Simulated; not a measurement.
# Ba3Au3Sb2, r2SCAN with spin-orbit coupling: a self-consistent calculation at fixed positions

Program: an electronic-structure code (development build), plane waves with its own PAW datasets. The cell is a known structure type with other elements put in, at an estimated volume. It was generated, and needn't be a real material.

## Input

Lengths are in Å, energies in eV and positions fractional. Keys for the starting density, mixing and convergence are left out.

```yaml
crystal:
  lattice:
    - [3.116056, 5.397166, 0.0]
    - [-3.116056, 5.397166, 0.0]
    - [-3.116056, 1.799052, 6.993352]
  atoms:
    - { symbol: Ba, position: [0.5, 0.0, 0.5] }
    - { symbol: Ba, position: [0.0813, 0.8374, 0.2439] }
    - { symbol: Ba, position: [0.9187, 0.1626, 0.7561] }
    - { symbol: Au, position: [0.5, 0.5, 0.0] }
    - { symbol: Au, position: [0.0, 0.5, 0.0] }
    - { symbol: Au, position: [0.5, 0.0, 0.0] }
    - { symbol: Sb, position: [0.2471, 0.5058, 0.7413] }
    - { symbol: Sb, position: [0.7529, 0.4942, 0.2587] }
kpoints:
  mp_grid: { grid: [4, 4, 3], shift: [0.0, 0.5, 0.5] }
magnetization:
  noncollinear: true
  spin_orbit: true
scf:
  occupations: { method: cold, width: 0.0475 }
hamiltonian:
  pseudopotentials: { kind: paw_fr }
  xc: r2scan
basis:
  ecutwfc: 500
```

## Result

- Free energy: -70250.5062 eV per cell, -8781.3133 eV per atom (its zero depends on the PAW datasets)
- Energy extrapolated to zero smearing: -70250.5065 eV per cell
- Valence electrons: 117
- k-points at the start of the run: 16
- Spin: spinor wavefunctions, with every site's spin moment under 0.01 μB

Electrons near each atom are the smooth valence density's integral over a sphere (radii in Å: Ba 1.40, Au 1.40, Sb 1.40). The spheres may overlap, only waves up to 11 Å⁻¹ are summed, and the values aren't ionic charges.

| Atom | Electrons |
|---|---|
| Ba 1 | 7.32 |
| Ba 2 | 7.41 |
| Ba 3 | 7.41 |
| Au 4 | 18.00 |
| Au 5 | 18.00 |
| Au 6 | 18.01 |
| Sb 7 | 13.40 |
| Sb 8 | 13.40 |

Long-wave Fourier components of the smooth valence density, as its integral over the cell times exp(-iG·r), in electrons:

| h k l | d, Å | Re | Im |
|---|---|---|---|
| 0 0 1 | 6.993 | 43.3 | 0.00 |
| 1 0 0 | 5.227 | -10.6 | 0.00 |
| 1 1 0 | 5.227 | -10.6 | 0.00 |
| 0 1 1 | 5.227 | -10.5 | 0.00 |
| 1 0 -1 | 4.799 | -26.8 | 0.00 |
| 1 1 1 | 4.799 | -26.8 | 0.00 |
| 0 1 0 | 4.799 | -26.8 | 0.00 |
| 1 0 1 | 3.761 | 7.39 | 0.00 |
| 1 1 -1 | 3.761 | 7.39 | 0.00 |
| 0 1 2 | 3.761 | 7.38 | 0.00 |
| 0 0 2 | 3.497 | 15.5 | 0.00 |
| 1 1 2 | 3.313 | -21.3 | 0.00 |
| 1 0 -2 | 3.313 | -21.3 | 0.00 |
| 0 1 -1 | 3.313 | -21.2 | 0.00 |

This state isn't known to be the ground state.
